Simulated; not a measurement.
# GeRh, r2SCAN: a self-consistent calculation at fixed positions

Program: an electronic-structure code (development build), plane waves with its own PAW datasets. The cell is a known structure type with other elements put in, then strained and with its atoms displaced. It was generated, and needn't be a real material.

## Input

Lengths are in Å, energies in eV and positions fractional. Keys for the starting density, mixing and convergence are left out.

```yaml
crystal:
  lattice:
    - [3.017571, -0.033826, -0.010976]
    - [-0.033826, 3.02845, 0.066345]
    - [-0.010976, 0.066345, 2.927961]
  atoms:
    - { symbol: Ge, position: [0.980939, 0.946161, 0.99288] }
    - { symbol: Rh, position: [0.514788, 0.544423, 0.501269] }
kpoints:
  mp_grid: { grid: [6, 6, 6], shift: [0.5, 0.0, 0.5] }
magnetization:
  spin_polarized: false
scf:
  occupations: { method: fermi_dirac }
  lower_state_search: "off"
hamiltonian:
  pseudopotentials: { kind: paw }
  xc: r2scan
basis:
  ecutwfc: 500
```

## Result

- Free energy: -10718.3591 eV per cell, -5359.1796 eV per atom (its zero depends on the PAW datasets)
- Energy extrapolated to zero smearing: -10718.3302 eV per cell
- Valence electrons: 31
- k-points at the start of the run: 108
- Spin: not polarised

Electrons near each atom are the smooth valence density's integral over a sphere (radii in Å: Ge 1.40, Rh 1.40). The spheres may overlap, only waves up to 11 Å⁻¹ are summed, and the values aren't ionic charges.

| Atom | Electrons |
|---|---|
| Ge 1 | 13.48 |
| Rh 2 | 16.70 |

Long-wave Fourier components of the smooth valence density, as its integral over the cell times exp(-iG·r), in electrons:

| h k l | d, Å | Re | Im |
|---|---|---|---|
| 0 1 0 | 3.026 | -1.26 | 6.28 |
| 1 0 0 | 3.017 | -1.16 | 2.19 |
| 0 0 1 | 2.926 | -1.04 | 0.51 |
| 1 -1 0 | 2.160 | 14.9 | -0.28 |
| 0 1 1 | 2.151 | 14.3 | 0.75 |
| 1 1 0 | 2.113 | 13.5 | 0.70 |
| 1 0 -1 | 2.107 | 14.8 | -0.06 |
| 1 0 1 | 2.093 | 14.6 | 0.51 |
| 0 1 -1 | 2.058 | 13.8 | 0.27 |
| 1 -1 -1 | 1.769 | 1.05 | -2.76 |
| 1 1 1 | 1.735 | 0.83 | 5.04 |
| 1 -1 1 | 1.708 | 1.30 | -2.00 |
| 1 1 -1 | 1.692 | 1.15 | 4.29 |
| 0 2 0 | 1.513 | 7.66 | 1.54 |

This state isn't known to be the ground state.
